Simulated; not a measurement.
# In12Co4, a composed functional: a self-consistent calculation at fixed positions

Program: an electronic-structure code (development build), plane waves with its own PAW datasets. The cell is strained, with displaced atoms. It was generated, and needn't be a real material.

## Input

Lengths are in Å, energies in eV and positions fractional. Keys for the starting density, mixing and convergence are left out.

```yaml
crystal:
  lattice:
    - [6.99797, 0.025642, -0.007083]
    - [0.025642, 6.854309, 0.010744]
    - [-0.007358, 0.01116, 7.30623]
  atoms:
    - { symbol: In, position: [0.17257, 0.350644, 0.01949] }
    - { symbol: In, position: [0.342413, 0.835027, 0.032506] }
    - { symbol: In, position: [0.817549, 0.656879, 0.976246] }
    - { symbol: In, position: [0.631784, 0.158793, 0.044991] }
    - { symbol: In, position: [0.33284, 0.860233, 0.546198] }
    - { symbol: In, position: [0.156597, 0.383896, 0.455614] }
    - { symbol: In, position: [0.636499, 0.152533, 0.537932] }
    - { symbol: In, position: [0.834059, 0.644368, 0.490915] }
    - { symbol: In, position: [0.03441, 0.007867, 0.25405] }
    - { symbol: In, position: [0.010193, 0.969552, 0.78499] }
    - { symbol: In, position: [0.488251, 0.47757, 0.760083] }
    - { symbol: In, position: [0.445989, 0.525456, 0.24253] }
    - { symbol: Co, position: [0.316572, 0.197604, 0.243248] }
    - { symbol: Co, position: [0.109069, 0.60285, 0.72949] }
    - { symbol: Co, position: [0.674081, 0.805879, 0.255846] }
    - { symbol: Co, position: [0.856713, 0.349689, 0.696126] }
kpoints:
  mp_grid: { grid: [3, 3, 3], shift: [0.0, 0.5, 0.5] }
magnetization:
  spin_polarized: false
scf:
  occupations: { method: gaussian, width: 0.0253 }
  lower_state_search: "off"
hamiltonian:
  pseudopotentials: { kind: paw }
  xc: { exchange: r2scan, correlation: pbe }
basis:
  ecutwfc: 500
```

## Result

- Free energy: -87856.4324 eV per cell, -5491.0270 eV per atom (its zero depends on the PAW datasets)
- Energy extrapolated to zero smearing: -87856.4312 eV per cell
- Valence electrons: 224
- k-points at the start of the run: 14
- Spin: not polarised

Electrons near each atom are the smooth valence density's integral over a sphere (radii in Å: In 1.40, Co 1.39). The spheres may overlap, only waves up to 11 Å⁻¹ are summed, and the values aren't ionic charges.

| Atom | Electrons |
|---|---|
| In 1 | 11.69 |
| In 2 | 11.47 |
| In 3 | 11.47 |
| In 4 | 11.36 |
| In 5 | 11.40 |
| In 6 | 11.70 |
| In 7 | 11.47 |
| In 8 | 11.63 |
| In 9 | 11.51 |
| In 10 | 11.45 |
| In 11 | 11.45 |
| In 12 | 11.73 |
| Co 13 | 17.31 |
| Co 14 | 16.74 |
| Co 15 | 16.74 |
| Co 16 | 16.68 |

Long-wave Fourier components of the smooth valence density, as its integral over the cell times exp(-iG·r), in electrons:

| h k l | d, Å | Re | Im |
|---|---|---|---|
| 0 0 1 | 7.306 | -3.50 | -4.43 |
| 1 0 0 | 6.998 | 3.84 | -7.62 |
| 0 1 0 | 6.854 | -14.2 | -0.25 |
| 1 0 -1 | 5.059 | 3.40 | -36.1 |
| 1 0 1 | 5.049 | -15.9 | 26.7 |
| 0 1 1 | 5.007 | 4.35 | -26.0 |
| 0 1 -1 | 4.991 | 7.37 | 29.8 |
| 1 1 0 | 4.915 | -16.6 | 4.30 |
| 1 -1 0 | 4.879 | 5.02 | -0.85 |
| 1 1 1 | 4.080 | -0.65 | 34.1 |
| 1 1 -1 | 4.077 | 5.60 | -29.2 |
| 1 -1 -1 | 4.064 | 3.50 | 48.5 |
| 1 -1 1 | 4.050 | 23.6 | -47.9 |
| 0 0 2 | 3.653 | -22.3 | -18.9 |

This state isn't known to be the ground state.
